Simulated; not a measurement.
# NiSbCe, r2SCAN +U: a self-consistent calculation at fixed positions

Program: an electronic-structure code (development build), plane waves with its own PAW datasets. The cell is a known structure type with other elements put in, then strained and with its atoms displaced. It was generated, and needn't be a real material.

## Input

Lengths are in Å, energies in eV and positions fractional. Keys for the starting density, mixing and convergence are left out.

```yaml
crystal:
  lattice:
    - [0.003354, 3.235553, 3.233451]
    - [3.241792, -0.002488, 3.239293]
    - [3.237707, 3.23731, 0.001597]
  atoms:
    - { symbol: Ni, position: [0.257567, 0.300693, 0.201485], spin: 2.0 }
    - { symbol: Sb, position: [0.012343, 0.076486, 0.922197] }
    - { symbol: Ce, position: [0.474086, 0.504407, 0.496632], spin: -1.0 }
kpoints:
  mp_grid: { grid: [5, 5, 5], shift: [0.5, 0.5, 0.0] }
magnetization:
  spin_polarized: true
scf:
  occupations: { method: gaussian, width: 0.0248 }
hamiltonian:
  pseudopotentials: { kind: paw }
  xc: r2scan
  hubbard:
    projectors: all-electron-ortho-atomic
    sites:
      - { species: Ce, l: f, u_eff: 7.08 }
      - { species: Ni, l: d, u_eff: 5.37 }
basis:
  ecutwfc: 500
```

## Result

- Free energy: -18933.3922 eV per cell, -6311.1307 eV per atom (its zero depends on the PAW datasets)
- Energy extrapolated to zero smearing: -18933.3921 eV per cell
- Valence electrons: 45
- k-points at the start of the run: 63
- Spin: collinear
- Total spin moment of the cell: about -1.0 μB

Electrons near each atom are the smooth valence density's integral over a sphere (radii in Å: Ni 1.38, Sb 1.40, Ce 1.40). The spheres may overlap, only waves up to 11 Å⁻¹ are summed, and the values aren't ionic charges. The spin moments are the program's own, from other spheres that don't overlap.

| Atom | Electrons | Spin moment, μB |
|---|---|---|
| Ni 1 | 17.81 | 0.02 |
| Sb 2 | 13.30 | 0.01 |
| Ce 3 | 9.45 | -0.97 |

Long-wave Fourier components of the smooth valence density, as the integral over the cell of the density times exp(-iG·r), in electrons:

| h k l | d, Å | Re | Im |
|---|---|---|---|
| 0 1 0 | 3.743 | -1.71 | -19.0 |
| 1 1 1 | 3.739 | 5.23 | 13.4 |
| 0 0 1 | 3.736 | 7.57 | -9.60 |
| 1 0 0 | 3.734 | 3.55 | -16.9 |
| 0 1 1 | 3.238 | 0.39 | 0.25 |
| 1 0 1 | 3.238 | -0.03 | 1.12 |
| 1 1 0 | 3.236 | -0.20 | 0.77 |
| 1 2 1 | 2.291 | 19.2 | -7.59 |
| 0 1 -1 | 2.290 | 15.8 | -12.6 |
| 1 -1 0 | 2.290 | 20.1 | 6.29 |
| 1 1 2 | 2.289 | 20.0 | 6.03 |
| 2 1 1 | 2.287 | 20.7 | -1.50 |
| 1 0 -1 | 2.286 | 19.2 | -7.35 |
| 0 2 1 | 1.954 | 6.97 | 7.23 |

This state isn't known to be the ground state. An open f shell has many self-consistent states, and a run often ends in a higher one.
